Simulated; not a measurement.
# CeS2N, r2SCAN: a self-consistent calculation at fixed positions

Program: an electronic-structure code (development build), plane waves with its own PAW datasets. The cell is a known structure type with other elements put in, at an estimated volume. It was generated, and needn't be a real material.

## Input

Lengths are in Å, energies in eV and positions fractional. Keys for the starting density, mixing and convergence are left out.

```yaml
crystal:
  lattice:
    - [3.871457, 0.0, 0.0]
    - [-1.935729, 3.352784, 0.0]
    - [0.0, -2.235186, 6.408442]
  atoms:
    - { symbol: Ce, position: [0.0, 0.0, 0.0] }
    - { symbol: S, position: [0.259, 0.518, 0.777] }
    - { symbol: S, position: [0.741, 0.482, 0.223] }
    - { symbol: "N", position: [0.5, 0.0, 0.5] }
kpoints:
  mp_grid: { grid: [5, 6, 3], shift: [0.5, 0.0, 0.5] }
magnetization:
  spin_polarized: false
scf:
  occupations: { method: fermi_dirac }
  lower_state_search: standard
hamiltonian:
  pseudopotentials: { kind: paw }
  xc: r2scan
basis:
  ecutwfc: 500
```

## Result

- Free energy: -8784.3206 eV per cell, -2196.0801 eV per atom (its zero depends on the PAW datasets)
- Energy extrapolated to zero smearing: -8784.1691 eV per cell
- Valence electrons: 29
- k-points at the start of the run: 46
- Spin: not polarised

Electrons near each atom are the smooth valence density's integral over a sphere (radii in Å: Ce 1.40, S 1.32, N 1.02). The spheres may overlap, only waves up to 11 Å⁻¹ are summed, and the values aren't ionic charges.

| Atom | Electrons |
|---|---|
| Ce 1 | 9.47 |
| S 2 | 5.36 |
| S 3 | 5.36 |
| N 4 | 4.11 |

Long-wave Fourier components of the smooth valence density, as its integral over the cell times exp(-iG·r), in electrons:

| h k l | d, Å | Re | Im |
|---|---|---|---|
| 0 0 1 | 6.408 | 6.46 | 0.00 |
| 0 1 -1 | 3.303 | 1.38 | 0.00 |
| 1 0 0 | 3.303 | 1.38 | 0.00 |
| 1 -1 0 | 3.303 | 1.38 | 0.00 |
| 0 0 2 | 3.204 | 3.16 | 0.00 |
| 0 1 0 | 3.166 | 2.58 | 0.00 |
| 1 -1 1 | 3.166 | 2.58 | 0.00 |
| 1 0 -1 | 3.166 | 2.58 | 0.00 |
| 0 1 -2 | 2.750 | 11.1 | 0.00 |
| 1 0 1 | 2.750 | 11.1 | 0.00 |
| 1 -1 -1 | 2.750 | 11.1 | 0.00 |
| 0 1 1 | 2.527 | -0.69 | 0.00 |
| 1 0 -2 | 2.527 | -0.69 | 0.00 |
| 1 -1 2 | 2.527 | -0.69 | 0.00 |

This state isn't known to be the ground state.
